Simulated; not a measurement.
# Na6Mo2O5N2, PBE: a self-consistent calculation at fixed positions

Program: an electronic-structure code (development build), plane waves with its own PAW datasets. The cell is a crystal's, with a point defect. It was generated, and needn't be a real material.

## Input

Lengths are in Å, energies in eV and positions fractional. Keys for the starting density, mixing and convergence are left out.

```yaml
crystal:
  lattice:
    - [7.08588, -0.026932, -0.012642]
    - [-0.023229, 6.021894, 0.040918]
    - [-0.009837, 0.036916, 5.672787]
  atoms:
    - { symbol: Na, position: [0.233989, 0.31427, 0.999304] }
    - { symbol: Na, position: [0.261123, 0.662812, 0.480894] }
    - { symbol: Na, position: [0.751465, 0.309677, 0.996968] }
    - { symbol: Na, position: [0.728216, 0.657023, 0.491423] }
    - { symbol: Mo, position: [0.002928, 0.840404, 0.983013] }
    - { symbol: Mo, position: [0.503676, 0.167209, 0.490567] }
    - { symbol: O, position: [0.211469, 0.67704, 0.920609] }
    - { symbol: O, position: [0.290188, 0.301773, 0.393771] }
    - { symbol: O, position: [0.776317, 0.675071, 0.91324] }
    - { symbol: O, position: [0.711075, 0.319781, 0.409477] }
    - { symbol: Na, position: [0.515789, 0.829284, 0.979389] }
    - { symbol: Na, position: [0.999271, 0.166261, 0.491767] }
    - { symbol: "N", position: [0.489051, 0.165675, 0.828371] }
    - { symbol: "N", position: [0.986096, 0.819839, 0.307945] }
    - { symbol: O, position: [0.506884, 0.880393, 0.413067] }
kpoints:
  mp_grid: { grid: [3, 3, 3], shift: [0.0, 0.5, 0.0] }
magnetization:
  spin_polarized: false
scf:
  occupations: { method: fermi_dirac }
  lower_state_search: "off"
hamiltonian:
  pseudopotentials: { kind: paw }
  xc: pbe
basis:
  ecutwfc: 420
```

## Result

- Free energy: -22441.6271 eV per cell, -1496.1085 eV per atom (its zero depends on the PAW datasets)
- Energy extrapolated to zero smearing: -22441.6250 eV per cell
- Valence electrons: 122
- k-points at the start of the run: 14
- Spin: not polarised

Electrons near each atom are the smooth valence density's integral over a sphere (radii in Å: Na 1.40, Mo 1.40, O 0.95, N 1.02). The spheres may overlap, only waves up to 11 Å⁻¹ are summed, and the values aren't ionic charges.

| Atom | Electrons |
|---|---|
| Na 1 | 8.48 |
| Na 2 | 8.44 |
| Na 3 | 8.45 |
| Na 4 | 8.62 |
| Mo 5 | 13.29 |
| Mo 6 | 14.05 |
| O 7 | 5.69 |
| O 8 | 5.75 |
| O 9 | 5.65 |
| O 10 | 5.77 |
| Na 11 | 8.55 |
| Na 12 | 8.41 |
| N 13 | 4.78 |
| N 14 | 4.79 |
| O 15 | 5.77 |

Long-wave Fourier components of the smooth valence density, as its integral over the cell times exp(-iG·r), in electrons:

| h k l | d, Å | Re | Im |
|---|---|---|---|
| 1 0 0 | 7.086 | -6.98 | 1.37 |
| 0 1 0 | 6.021 | 4.50 | 2.17 |
| 0 0 1 | 5.672 | -3.49 | -4.03 |
| 1 -1 0 | 4.606 | -2.01 | -11.0 |
| 1 1 0 | 4.571 | -4.11 | 10.6 |
| 1 0 -1 | 4.436 | 13.3 | 1.68 |
| 1 0 1 | 4.421 | 12.0 | -2.67 |
| 0 1 1 | 4.157 | -4.04 | 12.4 |
| 0 1 -1 | 4.102 | 1.54 | 13.6 |
| 1 -1 -1 | 3.597 | 0.27 | -0.07 |
| 1 1 1 | 3.573 | 0.14 | 1.66 |
| 1 -1 1 | 3.554 | 3.29 | -4.79 |
| 1 1 -1 | 3.546 | 0.84 | 6.22 |
| 2 0 0 | 3.543 | -1.46 | -4.11 |

This state isn't known to be the ground state.
